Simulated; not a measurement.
# HoAs, PBE0: a self-consistent calculation at fixed positions

Program: an electronic-structure code (development build), plane waves with its own PAW datasets. The cell is a known structure type with other elements put in, at an estimated volume. It was generated, and needn't be a real material.

## Input

Lengths are in Å, energies in eV and positions fractional. Keys for the starting density, mixing and convergence are left out.

```yaml
crystal:
  lattice:
    - [0.0, 2.923321, 2.923321]
    - [2.923321, 0.0, 2.923321]
    - [2.923321, 2.923321, 0.0]
  atoms:
    - { symbol: Ho, position: [0.0, 0.0, 0.0] }
    - { symbol: As, position: [0.5, 0.5, 0.5] }
kpoints:
  mp_grid: { grid: [3, 3, 3], shift: [0, 0, 0] }
magnetization:
  spin_polarized: false
scf:
  occupations: { method: fermi_dirac, width: 0.0215 }
hamiltonian:
  pseudopotentials: { kind: paw }
  xc: pbe0
basis:
  ecutwfc: 420
```

## Result

The hybrid ran on the mesh above. Its free energy and density were then corrected to a 5×5×5 mesh, by adding the change that a PBE run showed between the two meshes.

- Free energy: -16173.2407 eV per cell, -8086.6204 eV per atom (its zero depends on the PAW datasets)
- Valence electrons: 36
- Spin: not polarised

Electrons near each atom are the smooth valence density's integral over a sphere (radii in Å: Ho 1.40, As 1.40). The spheres may overlap, only waves up to 11 Å⁻¹ are summed, and the values aren't ionic charges.

| Atom | Electrons |
|---|---|
| Ho 1 | 18.72 |
| As 2 | 14.30 |

Long-wave Fourier components of the smooth valence density, as its integral over the cell times exp(-iG·r), in electrons:

| h k l | d, Å | Re | Im |
|---|---|---|---|
| 0 0 1 | 3.376 | 3.50 | 0.00 |
| 0 1 0 | 3.376 | 3.50 | 0.00 |
| 1 0 0 | 3.376 | 3.50 | 0.00 |
| 1 1 1 | 3.376 | 3.50 | 0.00 |
| 0 1 1 | 2.923 | 23.1 | 0.00 |
| 1 0 1 | 2.923 | 23.1 | 0.00 |
| 1 1 0 | 2.923 | 23.1 | 0.00 |
| 0 1 -1 | 2.067 | 17.0 | 0.00 |
| 1 0 -1 | 2.067 | 17.0 | 0.00 |
| 1 1 2 | 2.067 | 17.0 | 0.00 |
| 1 2 1 | 2.067 | 17.0 | 0.00 |
| 1 -1 0 | 2.067 | 17.0 | 0.00 |
| 2 1 1 | 2.067 | 17.0 | 0.00 |
| 0 1 2 | 1.763 | 1.72 | 0.00 |

A later search on this cell and these settings reached a lower state, so the state above isn't the ground state.
